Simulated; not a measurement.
# O6Ti2Co2, PBE: a self-consistent calculation at fixed positions

Program: an electronic-structure code (development build), plane waves with its own PAW datasets. The cell is disordered. It was generated, and needn't be a real material.

## Input

Lengths are in Å, energies in eV and positions fractional. Keys for the starting density, mixing and convergence are left out.

```yaml
crystal:
  lattice:
    - [4.828533, -0.368695, -0.062883]
    - [-0.254869, 4.706842, -0.20257]
    - [0.561135, -0.655908, 5.045153]
  atoms:
    - { symbol: O, position: [0.566909, 0.933627, 0.814937] }
    - { symbol: O, position: [0.183075, 0.391498, 0.837889] }
    - { symbol: O, position: [0.167256, 0.766457, 0.980438] }
    - { symbol: O, position: [0.815213, 0.606702, 0.911155] }
    - { symbol: O, position: [0.825168, 0.209659, 0.739878] }
    - { symbol: O, position: [0.671809, 0.310041, 0.062566] }
    - { symbol: Ti, position: [0.18131, 0.929814, 0.5196] }
    - { symbol: Ti, position: [0.567574, 0.481437, 0.523061] }
    - { symbol: Co, position: [0.704894, 0.936147, 0.238658] }
    - { symbol: Co, position: [0.083059, 0.366129, 0.252897] }
kpoints:
  mp_grid: { grid: [4, 4, 4], shift: [0.0, 0.0, 0.0] }
magnetization:
  spin_polarized: false
scf:
  occupations: { method: fermi_dirac }
  lower_state_search: "off"
hamiltonian:
  pseudopotentials: { kind: paw }
  xc: pbe
basis:
  ecutwfc: 420
```

## Result

- Free energy: -18635.6964 eV per cell, -1863.5696 eV per atom (its zero depends on the PAW datasets)
- Energy extrapolated to zero smearing: -18635.5032 eV per cell
- Valence electrons: 94
- k-points at the start of the run: 36
- Spin: not polarised

Electrons near each atom are the smooth valence density's integral over a sphere (radii in Å: O 0.95, Ti 1.40, Co 1.39). The spheres may overlap, only waves up to 11 Å⁻¹ are summed, and the values aren't ionic charges.

| Atom | Electrons |
|---|---|
| O 1 | 5.40 |
| O 2 | 5.44 |
| O 3 | 5.34 |
| O 4 | 5.43 |
| O 5 | 5.42 |
| O 6 | 5.45 |
| Ti 7 | 10.51 |
| Ti 8 | 10.63 |
| Co 9 | 16.38 |
| Co 10 | 16.32 |

Long-wave Fourier components of the smooth valence density, as the integral over the cell of the density times exp(-iG·r), in electrons:

| h k l | d, Å | Re | Im |
|---|---|---|---|
| 0 0 1 | 5.020 | 0.86 | -11.4 |
| 1 0 0 | 4.785 | 5.90 | 8.98 |
| 0 1 0 | 4.615 | -0.52 | -4.99 |
| 0 1 -1 | 3.716 | 0.84 | 3.57 |
| 1 0 1 | 3.622 | 8.65 | 0.03 |
| 1 -1 0 | 3.526 | -5.36 | 14.7 |
| 1 0 -1 | 3.324 | 0.14 | 12.9 |
| 1 -1 1 | 3.182 | 6.71 | 4.12 |
| 0 1 1 | 3.149 | -5.98 | -2.07 |
| 1 1 0 | 3.149 | -7.21 | 0.12 |
| 1 1 -1 | 2.737 | -17.6 | -5.98 |
| 1 -1 -1 | 2.659 | -27.1 | 6.45 |
| 1 1 1 | 2.603 | -4.11 | 22.1 |
| 0 0 2 | 2.510 | -10.7 | 3.04 |

This state isn't known to be the ground state. Spin polarisation was switched off, and a magnetic state may lie much lower.
